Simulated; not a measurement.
# Mn4O6, PBE: a self-consistent calculation at fixed positions

Program: an electronic-structure code (development build), plane waves with its own PAW datasets. The cell is a known structure type with other elements put in, at an estimated volume. It was generated, and needn't be a real material.

## Input

Lengths are in Å, energies in eV and positions fractional. Keys for the starting density, mixing and convergence are left out.

```yaml
crystal:
  lattice:
    - [0.0, 2.908745, 0.0]
    - [5.848905, -1.454373, 0.0]
    - [1.327415, 0.0, -5.392073]
  atoms:
    - { symbol: Mn, position: [0.0905, 0.181, 0.2054], spin: 4.5 }
    - { symbol: Mn, position: [0.9095, 0.819, 0.7946], spin: 4.5 }
    - { symbol: Mn, position: [0.65866, 0.31732, 0.68598], spin: 4.5 }
    - { symbol: Mn, position: [0.34134, 0.68268, 0.31402], spin: 4.5 }
    - { symbol: O, position: [0.1645, 0.329, 0.8902] }
    - { symbol: O, position: [0.8355, 0.671, 0.1098] }
    - { symbol: O, position: [0.1733, 0.3466, 0.4368] }
    - { symbol: O, position: [0.8267, 0.6534, 0.5632] }
    - { symbol: O, position: [0.4959, 0.9918, 0.7434] }
    - { symbol: O, position: [0.5041, 0.0082, 0.2566] }
kpoints:
  mp_grid: { grid: [6, 3, 4], shift: [0.0, 0.0, 0.0] }
magnetization:
  spin_polarized: true
scf:
  occupations: { method: fermi_dirac }
hamiltonian:
  pseudopotentials: { kind: paw }
  xc: pbe
basis:
  ecutwfc: 420
```

## Result

- Free energy: -18998.9334 eV per cell, -1899.8933 eV per atom (its zero depends on the PAW datasets)
- Energy extrapolated to zero smearing: -18998.8417 eV per cell
- Valence electrons: 96
- k-points at the start of the run: 38 (the crystal's symmetry wasn't imposed)
- Spin: collinear
- Total spin moment of the cell: about 3.2 μB

Electrons near each atom are the smooth valence density's integral over a sphere (radii in Å: Mn 1.40, O 0.95). The spheres may overlap, only waves up to 11 Å⁻¹ are summed, and the values aren't ionic charges. The spin moments are the program's own, from other spheres that don't overlap.

| Atom | Electrons | Spin moment, μB |
|---|---|---|
| Mn 1 | 16.48 | 2.61 |
| Mn 2 | 16.48 | 2.61 |
| Mn 3 | 16.00 | -1.58 |
| Mn 4 | 16.00 | -1.58 |
| O 5 | 5.85 | 0.00 |
| O 6 | 5.85 | 0.00 |
| O 7 | 5.84 | 0.03 |
| O 8 | 5.84 | 0.03 |
| O 9 | 5.90 | 0.05 |
| O 10 | 5.90 | 0.05 |

Long-wave Fourier components of the smooth valence density, as its integral over the cell times exp(-iG·r), in electrons:

| h k l | d, Å | Re | Im |
|---|---|---|---|
| 0 1 0 | 5.679 | -0.28 | 0.00 |
| 0 0 1 | 5.392 | -5.10 | 0.00 |
| 0 1 1 | 4.482 | 9.33 | 0.00 |
| 0 1 -1 | 3.513 | 6.16 | 0.00 |
| 0 2 0 | 2.840 | -25.2 | 0.00 |
| 1 -1 0 | 2.818 | 5.69 | 0.00 |
| 1 0 0 | 2.818 | 5.69 | 0.00 |
| 0 2 1 | 2.804 | -30.0 | 0.00 |
| 0 1 2 | 2.698 | -23.6 | 0.00 |
| 0 0 2 | 2.696 | -30.5 | 0.00 |
| 1 -1 -1 | 2.561 | -13.8 | 0.00 |
| 1 0 1 | 2.561 | -13.8 | 0.00 |
| 1 -1 1 | 2.439 | 29.5 | 0.00 |
| 1 0 -1 | 2.439 | 29.5 | 0.00 |

This state isn't known to be the ground state.
